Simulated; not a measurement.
# KMgF3, a composed functional: a self-consistent calculation at fixed positions

Program: an electronic-structure code (development build), plane waves with its own PAW datasets. The cell is a known structure type with other elements put in, at an estimated volume, with no exact symmetry. It was generated, and needn't be a real material.

## Input

Lengths are in Å, energies in eV and positions fractional. Keys for the starting density, mixing and convergence are left out.

```yaml
crystal:
  lattice:
    - [3.95378931, 0.00014009, -0.00378852]
    - [0.00014009, 3.95440533, -0.00051368]
    - [-0.00378852, -0.00051368, 3.9462838]
  atoms:
    - { symbol: K, position: [0.503632, 0.453132, 0.530447] }
    - { symbol: Mg, position: [0.99498, 0.94457, 0.967113] }
    - { symbol: F, position: [0.458793, 0.995879, 0.017265] }
    - { symbol: F, position: [0.97523, 0.461898, 0.990063] }
    - { symbol: F, position: [0.981873, 0.988234, 0.5096] }
kpoints:
  mp_grid: { grid: [5, 5, 5], shift: [0.5, 0.0, 0.0] }
magnetization:
  spin_polarized: false
scf:
  occupations: { method: fermi_dirac, width: 0.0243 }
  lower_state_search: "off"
hamiltonian:
  pseudopotentials: { kind: paw }
  xc:
    exchange: { pbe: { weight: 1.0, kappa: 0.484, mu: 0.1396 } }
    correlation: { pbe: { weight: 1.0, beta: 0.0573 } }
basis:
  ecutwfc: 420
```

## Result

- Free energy: -5836.2668 eV per cell, -1167.2534 eV per atom (its zero depends on the PAW datasets)
- Energy extrapolated to zero smearing: -5836.2668 eV per cell
- Valence electrons: 40
- k-points at the start of the run: 63
- Spin: not polarised

Electrons near each atom are the smooth valence density's integral over a sphere (radii in Å: K 1.40, Mg 1.40, F 0.96). The spheres may overlap, only waves up to 11 Å⁻¹ are summed, and the values aren't ionic charges.

| Atom | Electrons |
|---|---|
| K 1 | 7.89 |
| Mg 2 | 10.30 |
| F 3 | 6.75 |
| F 4 | 6.75 |
| F 5 | 6.76 |

Long-wave Fourier components of the smooth valence density, as its integral over the cell times exp(-iG·r), in electrons:

| h k l | d, Å | Re | Im |
|---|---|---|---|
| 0 1 0 | 3.954 | 7.77 | 0.01 |
| 1 0 0 | 3.954 | 7.90 | 0.45 |
| 0 0 1 | 3.946 | 7.72 | 2.90 |
| 1 1 0 | 2.796 | 6.15 | 1.26 |
| 1 -1 0 | 2.796 | 5.86 | -4.22 |
| 1 0 -1 | 2.796 | 6.52 | -2.79 |
| 0 1 -1 | 2.794 | 5.74 | 2.22 |
| 0 1 1 | 2.793 | 5.43 | 2.04 |
| 1 0 1 | 2.790 | 5.90 | 0.69 |
| 1 1 -1 | 2.283 | -10.1 | -4.95 |
| 1 -1 -1 | 2.283 | -11.6 | -4.03 |
| 1 -1 1 | 2.280 | -10.6 | 0.71 |
| 1 1 1 | 2.280 | -11.6 | -0.23 |
| 0 2 0 | 1.977 | 18.1 | 7.88 |

This state isn't known to be the ground state.
